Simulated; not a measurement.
# Be18O18, PBE +U: a self-consistent calculation at fixed positions

Program: an electronic-structure code (development build), plane waves with its own PAW datasets. The cell is a crystal's, with a point defect. It was generated, and needn't be a real material.

## Input

Lengths are in Å, energies in eV and positions fractional. Keys for the starting density, mixing and convergence are left out.

```yaml
crystal:
  lattice:
    - [8.21910168, 0.0, 0.0]
    - [-4.10955084, 7.11795085, 0.0]
    - [0.0, 0.0, 4.4246164]
  atoms:
    - { symbol: Be, position: [0.111111111, 0.888888889, 0.0] }
    - { symbol: Be, position: [0.111111111, 0.222222222, 0.0] }
    - { symbol: Be, position: [0.122308685, 0.561154342, 0.006097079] }
    - { symbol: Be, position: [0.444444444, 0.888888889, 0.0] }
    - { symbol: Be, position: [0.444444444, 0.222222222, 0.0] }
    - { symbol: Be, position: [0.444444444, 0.555555556, 0.0] }
    - { symbol: Be, position: [0.777777778, 0.888888889, 0.0] }
    - { symbol: Be, position: [0.772178991, 0.211024648, 0.006097079] }
    - { symbol: Be, position: [0.772178991, 0.561154342, 0.006097079] }
    - { symbol: Be, position: [0.222222222, 0.777777778, 0.5] }
    - { symbol: Be, position: [0.222222222, 0.111111111, 0.5] }
    - { symbol: Be, position: [0.222222222, 0.444444444, 0.5] }
    - { symbol: Be, position: [0.555555556, 0.777777778, 0.5] }
    - { symbol: Be, position: [0.555555556, 0.111111111, 0.5] }
    - { symbol: Be, position: [0.555555556, 0.444444444, 0.5] }
    - { symbol: Be, position: [0.888888889, 0.777777778, 0.5] }
    - { symbol: Be, position: [0.888888889, 0.111111111, 0.5] }
    - { symbol: Be, position: [0.888888889, 0.444444444, 0.480982421] }
    - { symbol: O, position: [0.111111111, 0.888888889, 0.379] }
    - { symbol: O, position: [0.111111111, 0.222222222, 0.379] }
    - { symbol: O, position: [0.111111111, 0.555555556, 0.379] }
    - { symbol: O, position: [0.444444444, 0.888888889, 0.379] }
    - { symbol: O, position: [0.444444444, 0.222222222, 0.379] }
    - { symbol: O, position: [0.444444444, 0.555555556, 0.379] }
    - { symbol: O, position: [0.777777778, 0.888888889, 0.379] }
    - { symbol: O, position: [0.777777778, 0.222222222, 0.379] }
    - { symbol: O, position: [0.777777778, 0.555555556, 0.379] }
    - { symbol: O, position: [0.222222222, 0.777777778, 0.879] }
    - { symbol: O, position: [0.222222222, 0.111111111, 0.879] }
    - { symbol: O, position: [0.222222222, 0.444444444, 0.879] }
    - { symbol: O, position: [0.555555556, 0.777777778, 0.879] }
    - { symbol: O, position: [0.555555556, 0.111111111, 0.879] }
    - { symbol: O, position: [0.555555556, 0.444444444, 0.879] }
    - { symbol: O, position: [0.888888889, 0.777777778, 0.879] }
    - { symbol: O, position: [0.888888889, 0.111111111, 0.879] }
    - { symbol: O, position: [0.888888889, 0.444444444, 0.879], spin: 1.0 }
kpoints:
  mp_grid: { grid: [3, 3, 4], shift: [0.0, 0.0, 0.0] }
magnetization:
  spin_polarized: true
scf:
  occupations: { method: fermi_dirac, width: 0.0134 }
hamiltonian:
  pseudopotentials: { kind: paw }
  xc: pbe
  hubbard:
    projectors: all-electron-ortho-atomic
    sites: [{ species: O, l: p, u_eff: 7.6 }]
basis:
  ecutwfc: 420
total_charge: 1
```

## Result

- Free energy: -11913.1060 eV per cell, -330.9196 eV per atom (its zero depends on the PAW datasets)
- Energy extrapolated to zero smearing: -11913.1060 eV per cell
- Valence electrons: 143
- k-points at the start of the run: 19 (the crystal's symmetry wasn't imposed)
- Spin: collinear
- Total spin moment of the cell: about 1.0 μB

Electrons near each atom are the smooth valence density's integral over a sphere (radii in Å: Be 1.31, O 0.95). The spheres may overlap, only waves up to 11 Å⁻¹ are summed, and the values aren't ionic charges. The spin moments are the program's own, from other spheres that don't overlap.

| Atom | Electrons | Spin moment, μB |
|---|---|---|
| Be 1 | 4.05 | 0.00 |
| Be 2 | 4.05 | 0.00 |
| Be 3 | 4.03 | 0.00 |
| Be 4 | 4.04 | 0.00 |
| Be 5 | 4.05 | 0.00 |
| Be 6 | 4.05 | 0.00 |
| Be 7 | 4.04 | 0.00 |
| Be 8 | 3.98 | 0.01 |
| Be 9 | 4.03 | 0.00 |
| Be 10 | 4.05 | 0.00 |
| Be 11 | 4.04 | 0.00 |
| Be 12 | 4.05 | 0.00 |
| Be 13 | 4.05 | 0.00 |
| Be 14 | 4.05 | 0.00 |
| Be 15 | 4.05 | 0.00 |
| Be 16 | 4.05 | 0.00 |
| Be 17 | 4.05 | 0.00 |
| Be 18 | 4.05 | 0.00 |
| O 19 | 5.98 | 0.00 |
| O 20 | 5.98 | 0.00 |
| O 21 | 5.99 | 0.01 |
| O 22 | 5.97 | 0.00 |
| O 23 | 5.98 | 0.00 |
| O 24 | 5.98 | 0.00 |
| O 25 | 5.97 | 0.00 |
| O 26 | 5.98 | 0.02 |
| O 27 | 5.99 | 0.01 |
| O 28 | 5.97 | 0.02 |
| O 29 | 5.97 | 0.00 |
| O 30 | 5.98 | 0.00 |
| O 31 | 5.98 | 0.00 |
| O 32 | 5.97 | 0.02 |
| O 33 | 5.98 | 0.00 |
| O 34 | 5.97 | 0.02 |
| O 35 | 5.97 | 0.02 |
| O 36 | 5.61 | 0.67 |

Long-wave Fourier components of the smooth valence density, as its integral over the cell times exp(-iG·r), in electrons:

| h k l | d, Å | Re | Im |
|---|---|---|---|
| 1 0 0 | 7.118 | -0.41 | -0.29 |
| 1 -1 0 | 7.118 | 0.46 | 0.21 |
| 0 1 0 | 7.118 | 0.40 | 0.20 |
| 0 0 1 | 4.425 | -0.31 | -0.51 |
| 2 -1 0 | 4.110 | 0.25 | 0.43 |
| 1 1 0 | 4.110 | 0.20 | 0.37 |
| 1 -2 0 | 4.110 | -0.42 | 0.01 |
| 1 0 1 | 3.758 | -0.05 | -0.46 |
| 1 0 -1 | 3.758 | -0.54 | 0.10 |
| 1 -1 1 | 3.758 | 0.18 | 0.52 |
| 1 -1 -1 | 3.758 | 0.43 | -0.19 |
| 0 1 1 | 3.758 | 0.14 | 0.42 |
| 0 1 -1 | 3.758 | 0.41 | -0.19 |
| 2 0 0 | 3.559 | -0.11 | -0.51 |

This state isn't known to be the ground state.
